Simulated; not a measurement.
# Ru2LaSi2, PBE: a self-consistent calculation at fixed positions

Program: an electronic-structure code (development build), plane waves with its own PAW datasets. The cell is a known structure type with other elements put in, at an estimated volume. It was generated, and needn't be a real material.

## Input

Lengths are in Å, energies in eV and positions fractional. Keys for the starting density, mixing and convergence are left out.

```yaml
crystal:
  lattice:
    - [0.0, 4.27982, 0.0]
    - [4.27982, 0.0, 0.0]
    - [2.13991, 2.13991, -4.928899]
  atoms:
    - { symbol: Ru, position: [0.75, 0.25, 0.5] }
    - { symbol: Ru, position: [0.25, 0.75, 0.5] }
    - { symbol: La, position: [0.0, 0.0, 0.0] }
    - { symbol: Si, position: [0.371, 0.371, 0.258] }
    - { symbol: Si, position: [0.629, 0.629, 0.742] }
kpoints:
  mp_grid: { grid: [5, 5, 4], shift: [0.0, 0.0, 0.5] }
magnetization:
  spin_polarized: false
scf:
  occupations: { method: fermi_dirac }
  lower_state_search: "off"
hamiltonian:
  pseudopotentials: { kind: paw }
  xc: pbe
basis:
  ecutwfc: 420
```

## Result

- Free energy: -19283.3520 eV per cell, -3856.6704 eV per atom (its zero depends on the PAW datasets)
- Energy extrapolated to zero smearing: -19283.3037 eV per cell
- Valence electrons: 51
- k-points at the start of the run: 30
- Spin: not polarised

Electrons near each atom are the smooth valence density's integral over a sphere (radii in Å: Ru 1.40, La 1.40, Si 1.40). The spheres may overlap, only waves up to 11 Å⁻¹ are summed, and the values aren't ionic charges.

| Atom | Electrons |
|---|---|
| Ru 1 | 15.30 |
| Ru 2 | 15.30 |
| La 3 | 8.23 |
| Si 4 | 3.75 |
| Si 5 | 3.75 |

Long-wave Fourier components of the smooth valence density, as its integral over the cell times exp(-iG·r), in electrons:

| h k l | d, Å | Re | Im |
|---|---|---|---|
| 0 0 1 | 4.929 | -19.4 | 0.00 |
| 0 1 0 | 3.926 | 3.22 | 0.00 |
| 0 1 1 | 3.926 | 3.22 | 0.00 |
| 1 0 0 | 3.926 | 3.22 | 0.00 |
| 1 0 1 | 3.926 | 3.22 | 0.00 |
| 1 1 1 | 3.026 | -13.2 | 0.00 |
| 1 -1 0 | 3.026 | -13.2 | 0.00 |
| 0 1 2 | 2.606 | 4.05 | 0.00 |
| 0 1 -1 | 2.606 | 4.04 | 0.00 |
| 1 0 2 | 2.606 | 4.05 | 0.00 |
| 1 0 -1 | 2.606 | 4.04 | 0.00 |
| 1 1 0 | 2.579 | 19.4 | 0.00 |
| 1 1 2 | 2.579 | 19.4 | 0.00 |
| 1 -1 1 | 2.579 | 19.4 | 0.00 |

This state isn't known to be the ground state.
